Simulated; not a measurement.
# O8Bi4P4, r2SCAN: a self-consistent calculation at fixed positions

Program: an electronic-structure code (development build), plane waves with its own PAW datasets. The cell is a known structure type with other elements put in, then strained and with its atoms displaced. It was generated, and needn't be a real material.

## Input

Lengths are in Å, energies in eV and positions fractional. Keys for the starting density, mixing and convergence are left out.

```yaml
crystal:
  lattice:
    - [7.58052, -0.083512, 0.122654]
    - [-0.105489, 9.061837, -0.088711]
    - [0.079986, -0.045798, 4.924771]
  atoms:
    - { symbol: O, position: [0.587452, 0.367878, 0.243314] }
    - { symbol: O, position: [0.923531, 0.14897, 0.716911] }
    - { symbol: O, position: [0.07065, 0.637579, 0.714904] }
    - { symbol: O, position: [0.45789, 0.861651, 0.32193] }
    - { symbol: O, position: [0.456685, 0.670266, 0.785502] }
    - { symbol: O, position: [0.063023, 0.845917, 0.304308] }
    - { symbol: O, position: [0.955423, 0.367561, 0.186789] }
    - { symbol: O, position: [0.559561, 0.166132, 0.771211] }
    - { symbol: Bi, position: [0.28307, 0.157323, 0.223146] }
    - { symbol: Bi, position: [0.257259, 0.355605, 0.764977] }
    - { symbol: Bi, position: [0.714905, 0.85576, 0.744178] }
    - { symbol: Bi, position: [0.744159, 0.656223, 0.308691] }
    - { symbol: P, position: [0.739107, 0.44837, 0.779754] }
    - { symbol: P, position: [0.750797, 0.072732, 0.286013] }
    - { symbol: P, position: [0.201342, 0.550866, 0.364603] }
    - { symbol: P, position: [0.255599, 0.920448, 0.731578] }
kpoints:
  mp_grid: { grid: [3, 2, 4], shift: [0.0, 0.5, 0.5] }
magnetization:
  spin_polarized: false
scf:
  occupations: { method: fermi_dirac }
  lower_state_search: "off"
hamiltonian:
  pseudopotentials: { kind: paw }
  xc: r2scan
basis:
  ecutwfc: 500
```

## Result

- Free energy: -57191.1204 eV per cell, -3574.4450 eV per atom (its zero depends on the PAW datasets)
- Energy extrapolated to zero smearing: -57190.9452 eV per cell
- Valence electrons: 128
- k-points at the start of the run: 12
- Spin: not polarised

Electrons near each atom are the smooth valence density's integral over a sphere (radii in Å: O 0.95, Bi 1.40, P 1.39). The spheres may overlap, only waves up to 11 Å⁻¹ are summed, and the values aren't ionic charges.

| Atom | Electrons |
|---|---|
| O 1 | 5.28 |
| O 2 | 5.25 |
| O 3 | 5.34 |
| O 4 | 5.30 |
| O 5 | 5.32 |
| O 6 | 5.27 |
| O 7 | 5.27 |
| O 8 | 5.28 |
| Bi 9 | 12.50 |
| Bi 10 | 12.57 |
| Bi 11 | 12.56 |
| Bi 12 | 12.55 |
| P 13 | 3.54 |
| P 14 | 3.53 |
| P 15 | 3.80 |
| P 16 | 3.51 |

Long-wave Fourier components of the smooth valence density, as its integral over the cell times exp(-iG·r), in electrons:

| h k l | d, Å | Re | Im |
|---|---|---|---|
| 0 1 0 | 9.059 | -1.59 | 0.54 |
| 1 0 0 | 7.576 | -6.07 | 1.79 |
| 1 -1 0 | 5.876 | 15.4 | 1.44 |
| 1 1 0 | 5.749 | -24.4 | 0.78 |
| 0 0 1 | 4.922 | -6.35 | 2.50 |
| 0 2 0 | 4.529 | -17.3 | 2.58 |
| 0 1 -1 | 4.359 | -0.51 | -10.7 |
| 0 1 1 | 4.292 | -2.47 | -10.7 |
| 1 0 1 | 4.189 | -1.38 | -4.96 |
| 1 0 -1 | 4.068 | -2.88 | -1.08 |
| 1 -2 0 | 3.926 | 2.80 | 1.77 |
| 1 2 0 | 3.850 | 5.18 | -0.95 |
| 1 -1 1 | 3.844 | -25.5 | -0.64 |
| 2 0 0 | 3.788 | -17.3 | -4.93 |

This state isn't known to be the ground state.
